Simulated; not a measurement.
# S2LaRb, r2SCAN: a self-consistent calculation at fixed positions

Program: an electronic-structure code (development build), plane waves with its own PAW datasets. The cell is a known structure type with other elements put in, at an estimated volume. It was generated, and needn't be a real material.

## Input

Lengths are in Å, energies in eV and positions fractional. Keys for the starting density, mixing and convergence are left out.

```yaml
crystal:
  lattice:
    - [4.319442, 0.0, 0.0]
    - [-2.159721, 3.740751, 0.0]
    - [-2.159721, 1.246917, 7.402803]
  atoms:
    - { symbol: S, position: [0.23718, 0.76282, 0.71154] }
    - { symbol: S, position: [0.76282, 0.23718, 0.28846] }
    - { symbol: La, position: [0.5, 0.5, 0.5] }
    - { symbol: Rb, position: [0.0, 0.0, 0.0] }
kpoints:
  mp_grid: { grid: [5, 5, 3], shift: [0.5, 0.5, 0.0] }
magnetization:
  spin_polarized: false
scf:
  occupations: { method: fermi_dirac }
  lower_state_search: "off"
hamiltonian:
  pseudopotentials: { kind: paw }
  xc: r2scan
basis:
  ecutwfc: 500
```

## Result

- Free energy: -11362.9786 eV per cell, -2840.7446 eV per atom (its zero depends on the PAW datasets)
- Energy extrapolated to zero smearing: -11362.9786 eV per cell
- Valence electrons: 32
- k-points at the start of the run: 24
- Spin: not polarised

Electrons near each atom are the smooth valence density's integral over a sphere (radii in Å: S 1.32, La 1.40, Rb 1.40). The spheres may overlap, only waves up to 11 Å⁻¹ are summed, and the values aren't ionic charges.

| Atom | Electrons |
|---|---|
| S 1 | 5.37 |
| S 2 | 5.37 |
| La 3 | 8.10 |
| Rb 4 | 7.49 |

Long-wave Fourier components of the smooth valence density, as its integral over the cell times exp(-iG·r), in electrons:

| h k l | d, Å | Re | Im |
|---|---|---|---|
| 0 0 1 | 7.403 | -3.86 | 0.00 |
| 0 0 2 | 3.701 | 4.16 | 0.00 |
| 1 0 0 | 3.689 | 0.54 | 0.00 |
| 1 -1 -1 | 3.689 | 0.54 | 0.00 |
| 0 1 0 | 3.689 | 0.54 | 0.00 |
| 1 0 -1 | 3.545 | 3.26 | 0.00 |
| 1 -1 0 | 3.545 | 3.26 | 0.00 |
| 0 1 1 | 3.545 | 3.26 | 0.00 |
| 0 1 -1 | 3.102 | 14.0 | 0.00 |
| 1 0 1 | 3.102 | 14.0 | 0.00 |
| 1 -1 -2 | 3.102 | 14.0 | 0.00 |
| 0 1 2 | 2.861 | 2.20 | 0.00 |
| 1 0 -2 | 2.861 | 2.20 | 0.00 |
| 1 -1 1 | 2.861 | 2.20 | 0.00 |

This state isn't known to be the ground state.
